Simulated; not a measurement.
# S8Y4K2Cu2, PBE: a self-consistent calculation at fixed positions

Program: an electronic-structure code (development build), plane waves with its own PAW datasets. The cell is a slab in vacuum. It was generated, and needn't be a real material.

## Input

Lengths are in Å, energies in eV and positions fractional. Keys for the starting density, mixing and convergence are left out.

```yaml
crystal:
  lattice:
    - [9.002529, 0.0, 0.0]
    - [2.660218, -14.148037, 0.0]
    - [0.0, 0.0, 19.98946339]
  atoms:
    - { symbol: S, position: [0.28666, 0.361994, 0.52807223] }
    - { symbol: S, position: [0.315129, 0.853715, 0.53806062] }
    - { symbol: S, position: [0.394066, 0.589526, 0.49900558] }
    - { symbol: S, position: [0.360854, 0.091998, 0.48634272] }
    - { symbol: "Y", position: [0.003241, 0.892625, 0.56150899] }
    - { symbol: "Y", position: [0.557207, 0.411308, 0.51788982] }
    - { symbol: "Y", position: [0.657304, 0.055726, 0.46466671] }
    - { symbol: "Y", position: [0.110548, 0.538788, 0.50732875] }
    - { symbol: S, position: [0.97741, 0.995713, 0.43849101] }
    - { symbol: S, position: [0.835936, 0.477399, 0.51263716] }
    - { symbol: K, position: [0.633422, 0.728073, 0.5012261] }
    - { symbol: K, position: [0.038567, 0.220941, 0.52413654] }
    - { symbol: S, position: [0.986149, 0.7274, 0.50350817] }
    - { symbol: S, position: [0.691291, 0.221193, 0.51948046] }
    - { symbol: Cu, position: [0.23052, 0.737612, 0.4733975] }
    - { symbol: Cu, position: [0.436121, 0.211463, 0.55068872] }
kpoints:
  mp_grid: { grid: [2, 2, 1], shift: [0.0, 0.5, 0.0] }
magnetization:
  spin_polarized: false
scf:
  occupations: { method: fermi_dirac }
hamiltonian:
  pseudopotentials: { kind: paw }
  xc: pbe
basis:
  ecutwfc: 420
```

## Result

- Free energy: -38950.1015 eV per cell, -2434.3813 eV per atom (its zero depends on the PAW datasets)
- Energy extrapolated to zero smearing: -38950.0253 eV per cell
- Valence electrons: 148
- k-points at the start of the run: 2
- Spin: not polarised

Electrons near each atom are the smooth valence density's integral over a sphere (radii in Å: S 1.32, Y 1.40, K 1.40, Cu 1.40). The spheres may overlap, only waves up to 11 Å⁻¹ are summed, and the values aren't ionic charges.

| Atom | Electrons |
|---|---|
| S 1 | 5.34 |
| S 2 | 5.17 |
| S 3 | 5.31 |
| S 4 | 5.22 |
| Y 5 | 8.76 |
| Y 6 | 8.71 |
| Y 7 | 8.73 |
| Y 8 | 8.69 |
| S 9 | 5.11 |
| S 10 | 5.22 |
| K 11 | 7.81 |
| K 12 | 7.80 |
| S 13 | 5.35 |
| S 14 | 5.32 |
| Cu 15 | 18.43 |
| Cu 16 | 18.41 |

Long-wave Fourier components of the smooth valence density, as its integral over the cell times exp(-iG·r), in electrons:

| h k l | d, Å | Re | Im |
|---|---|---|---|
| 0 0 1 | 19.989 | -143 | 8.39 |
| 0 1 0 | 14.148 | 2.39 | -0.08 |
| 0 1 1 | 11.548 | 6.45 | -1.88 |
| 0 1 -1 | 11.548 | -8.39 | 1.26 |
| 0 0 2 | 9.995 | 127 | -15.4 |
| 1 0 0 | 8.848 | -8.98 | -23.5 |
| 1 1 0 | 8.215 | 16.7 | 30.8 |
| 0 1 2 | 8.163 | -17.2 | 4.42 |
| 0 1 -2 | 8.163 | 11.5 | -1.49 |
| 1 0 1 | 8.090 | 11.3 | 19.6 |
| 1 0 -1 | 8.090 | 6.81 | 25.9 |
| 1 1 1 | 7.598 | -18.7 | -33.0 |
| 1 1 -1 | 7.598 | -13.0 | -25.3 |
| 0 2 0 | 7.074 | -24.9 | -10.1 |

This state isn't known to be the ground state.
